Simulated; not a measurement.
# Si6GeB, r2SCAN: a self-consistent calculation at fixed positions

Program: an electronic-structure code (development build), plane waves with its own PAW datasets. The cell is a crystal's, with a point defect. It was generated, and needn't be a real material.

## Input

Lengths are in Å, energies in eV and positions fractional. Keys for the starting density, mixing and convergence are left out.

```yaml
crystal:
  lattice:
    - [5.301562, -0.094749, 0.073578]
    - [-0.094749, 5.426593, 0.078329]
    - [0.073578, 0.078329, 5.673126]
  atoms:
    - { symbol: Si, position: [0.251132, 0.493868, 0.515312] }
    - { symbol: Si, position: [0.472837, 0.215333, 0.508094] }
    - { symbol: Si, position: [0.777672, 0.505149, 0.503308] }
    - { symbol: Si, position: [0.497211, 0.785062, 0.509571] }
    - { symbol: Si, position: [0.506029, 0.481262, 0.200375] }
    - { symbol: Si, position: [0.490944, 0.476314, 0.811238] }
    - { symbol: Ge, position: [0.980974, 0.017007, 0.991835] }
    - { symbol: B, position: [0.981904, 0.064594, 0.531232] }
kpoints:
  mp_grid: { grid: [4, 4, 3], shift: [0.5, 0.5, 0.5] }
magnetization:
  spin_polarized: false
scf:
  occupations: { method: fermi_dirac }
  lower_state_search: "off"
hamiltonian:
  pseudopotentials: { kind: paw }
  xc: r2scan
basis:
  ecutwfc: 500
```

## Result

- Free energy: -8279.4739 eV per cell, -1034.9342 eV per atom (its zero depends on the PAW datasets)
- Energy extrapolated to zero smearing: -8279.3873 eV per cell
- Valence electrons: 41
- k-points at the start of the run: 24
- Spin: not polarised

Electrons near each atom are the smooth valence density's integral over a sphere (radii in Å: Si 1.40, Ge 1.40, B 1.15). The spheres may overlap, only waves up to 11 Å⁻¹ are summed, and the values aren't ionic charges.

| Atom | Electrons |
|---|---|
| Si 1 | 4.58 |
| Si 2 | 4.30 |
| Si 3 | 3.95 |
| Si 4 | 4.05 |
| Si 5 | 3.90 |
| Si 6 | 4.00 |
| Ge 7 | 12.36 |
| B 8 | 2.11 |

Long-wave Fourier components of the smooth valence density, as its integral over the cell times exp(-iG·r), in electrons:

| h k l | d, Å | Re | Im |
|---|---|---|---|
| 0 0 1 | 5.670 | 0.67 | 1.65 |
| 0 1 0 | 5.422 | 4.64 | -2.97 |
| 1 0 0 | 5.298 | 4.14 | 1.09 |
| 0 1 1 | 3.977 | 11.4 | 0.14 |
| 1 0 1 | 3.925 | 11.6 | 2.23 |
| 0 1 -1 | 3.863 | 10.7 | -1.32 |
| 1 -1 0 | 3.859 | 15.3 | 2.85 |
| 1 0 -1 | 3.819 | 11.0 | 0.76 |
| 1 1 0 | 3.723 | 14.5 | 0.15 |
| 1 -1 -1 | 3.191 | 9.92 | 0.73 |
| 1 -1 1 | 3.189 | 9.00 | 2.15 |
| 1 1 1 | 3.170 | 9.95 | 1.29 |
| 1 1 -1 | 3.058 | 9.93 | -0.09 |
| 0 0 2 | 2.835 | 12.6 | 0.17 |

This state isn't known to be the ground state.
